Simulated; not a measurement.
# GeMn3, LDA: a self-consistent calculation at fixed positions

Program: an electronic-structure code (development build), plane waves with its own PAW datasets. The cell matches entry 1533527 of the Crystallography Open Database, at 0.996 times its volume per atom.

## Input

Lengths are in Å, energies in eV and positions fractional. Keys for the starting density, mixing and convergence are left out.

```yaml
crystal:
  lattice:
    - [3.7969179, 0.0, 0.0]
    - [0.0, 3.7969179, 0.0]
    - [0.0, 0.0, 3.7969179]
  atoms:
    - { symbol: Ge, position: [0.0, 0.0, 0.0] }
    - { symbol: Mn, position: [0.0, 0.5, 0.5] }
    - { symbol: Mn, position: [0.5, 0.0, 0.5] }
    - { symbol: Mn, position: [0.5, 0.5, 0.0] }
kpoints:
  mp_grid: { grid: [5, 5, 5], shift: [0.0, 0.0, 0.0] }
magnetization:
  spin_polarized: false
scf:
  occupations: { method: gaussian, width: 0.0267 }
  lower_state_search: "off"
hamiltonian:
  pseudopotentials: { kind: paw }
  xc: lda
basis:
  ecutwfc: 420
```

## Result

- Free energy: -15737.5662 eV per cell, -3934.3915 eV per atom (its zero depends on the PAW datasets)
- Energy extrapolated to zero smearing: -15737.5647 eV per cell
- Valence electrons: 59
- k-points at the start of the run: 10
- Spin: not polarised

Electrons near each atom are the smooth valence density's integral over a sphere (radii in Å: Ge 1.40, Mn 1.40). The spheres may overlap, only waves up to 11 Å⁻¹ are summed, and the values aren't ionic charges.

| Atom | Electrons |
|---|---|
| Ge 1 | 13.19 |
| Mn 2 | 14.64 |
| Mn 3 | 14.64 |
| Mn 4 | 14.64 |

Long-wave Fourier components of the smooth valence density, as the integral over the cell of the density times exp(-iG·r), in electrons:

| h k l | d, Å | Re | Im |
|---|---|---|---|
| 0 0 1 | 3.797 | -0.96 | 0.00 |
| 0 1 0 | 3.797 | -0.96 | 0.00 |
| 1 0 0 | 3.797 | -0.96 | 0.00 |
| 0 1 1 | 2.685 | -0.58 | 0.00 |
| 0 1 -1 | 2.685 | -0.58 | 0.00 |
| 1 0 1 | 2.685 | -0.58 | 0.00 |
| 1 0 -1 | 2.685 | -0.58 | 0.00 |
| 1 1 0 | 2.685 | -0.58 | 0.00 |
| 1 -1 0 | 2.685 | -0.58 | 0.00 |
| 1 1 1 | 2.192 | 32.2 | 0.00 |
| 1 1 -1 | 2.192 | 32.2 | 0.00 |
| 1 -1 1 | 2.192 | 32.2 | 0.00 |
| 1 -1 -1 | 2.192 | 32.2 | 0.00 |
| 0 0 2 | 1.899 | 28.1 | 0.00 |

This state isn't known to be the ground state. Spin polarisation was switched off, and a magnetic state may lie much lower.
